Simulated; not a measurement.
# O4S2Sc4, PBE: a self-consistent calculation at fixed positions

Program: an electronic-structure code (development build), plane waves with its own PAW datasets. The cell matches entry 1537470 of the Crystallography Open Database, at 1.022 times its volume per atom.

## Input

Lengths are in Å, energies in eV and positions fractional. Keys for the starting density, mixing and convergence are left out.

```yaml
crystal:
  lattice:
    - [1.772775, 3.070533, 0.0]
    - [-1.772775, 3.070533, 0.0]
    - [0.0, 0.0, 12.611303]
  atoms:
    - { symbol: O, position: [0.3333, 0.3334, 0.0661] }
    - { symbol: O, position: [0.6666, 0.6667, 0.5661] }
    - { symbol: O, position: [0.3333, 0.3334, 0.4339] }
    - { symbol: O, position: [0.6667, 0.6667, 0.9339] }
    - { symbol: S, position: [0.0, 0.0, 0.25] }
    - { symbol: S, position: [0.0, 0.0, 0.75] }
    - { symbol: Sc, position: [0.3333, 0.3334, 0.89298] }
    - { symbol: Sc, position: [0.6666, 0.6667, 0.39298] }
    - { symbol: Sc, position: [0.3333, 0.3334, 0.60702] }
    - { symbol: Sc, position: [0.6667, 0.6667, 0.10702] }
kpoints:
  mp_grid: { grid: [6, 6, 2], shift: [0.0, 0.0, 0.5] }
magnetization:
  spin_polarized: false
scf:
  occupations: { method: fermi_dirac, width: 0.0234 }
  lower_state_search: "off"
hamiltonian:
  pseudopotentials: { kind: paw }
  xc: pbe
basis:
  ecutwfc: 420
```

## Result

- Free energy: -12637.5668 eV per cell, -1263.7567 eV per atom (its zero depends on the PAW datasets)
- Energy extrapolated to zero smearing: -12637.5668 eV per cell
- Valence electrons: 80
- k-points at the start of the run: 21
- Spin: not polarised

Electrons near each atom are the smooth valence density's integral over a sphere (radii in Å: O 0.95, S 1.32, Sc 1.40). The spheres may overlap, only waves up to 11 Å⁻¹ are summed, and the values aren't ionic charges.

| Atom | Electrons |
|---|---|
| O 1 | 5.74 |
| O 2 | 5.74 |
| O 3 | 5.74 |
| O 4 | 5.74 |
| S 5 | 5.46 |
| S 6 | 5.46 |
| Sc 7 | 9.82 |
| Sc 8 | 9.82 |
| Sc 9 | 9.82 |
| Sc 10 | 9.82 |

Long-wave Fourier components of the smooth valence density, as its integral over the cell times exp(-iG·r), in electrons:

| h k l | d, Å | Re | Im |
|---|---|---|---|
| 0 0 2 | 6.306 | 13.5 | 0.00 |
| 0 0 4 | 3.153 | -19.3 | 0.00 |
| 0 1 0 | 3.071 | -16.6 | 0.01 |
| 1 0 0 | 3.071 | -16.6 | 0.00 |
| 1 1 0 | 3.071 | -16.6 | 0.00 |
| 0 1 1 | 2.983 | 7.17 | 0.00 |
| 0 1 -1 | 2.983 | -7.17 | 0.00 |
| 1 1 1 | 2.983 | -7.18 | 0.00 |
| 1 1 -1 | 2.983 | 7.17 | 0.00 |
| 1 0 1 | 2.983 | 7.18 | 0.00 |
| 1 0 -1 | 2.983 | -7.17 | 0.00 |
| 0 1 2 | 2.761 | -13.1 | 0.00 |
| 0 1 -2 | 2.761 | -13.1 | 0.00 |
| 1 0 2 | 2.761 | -13.1 | 0.00 |

This state isn't known to be the ground state.
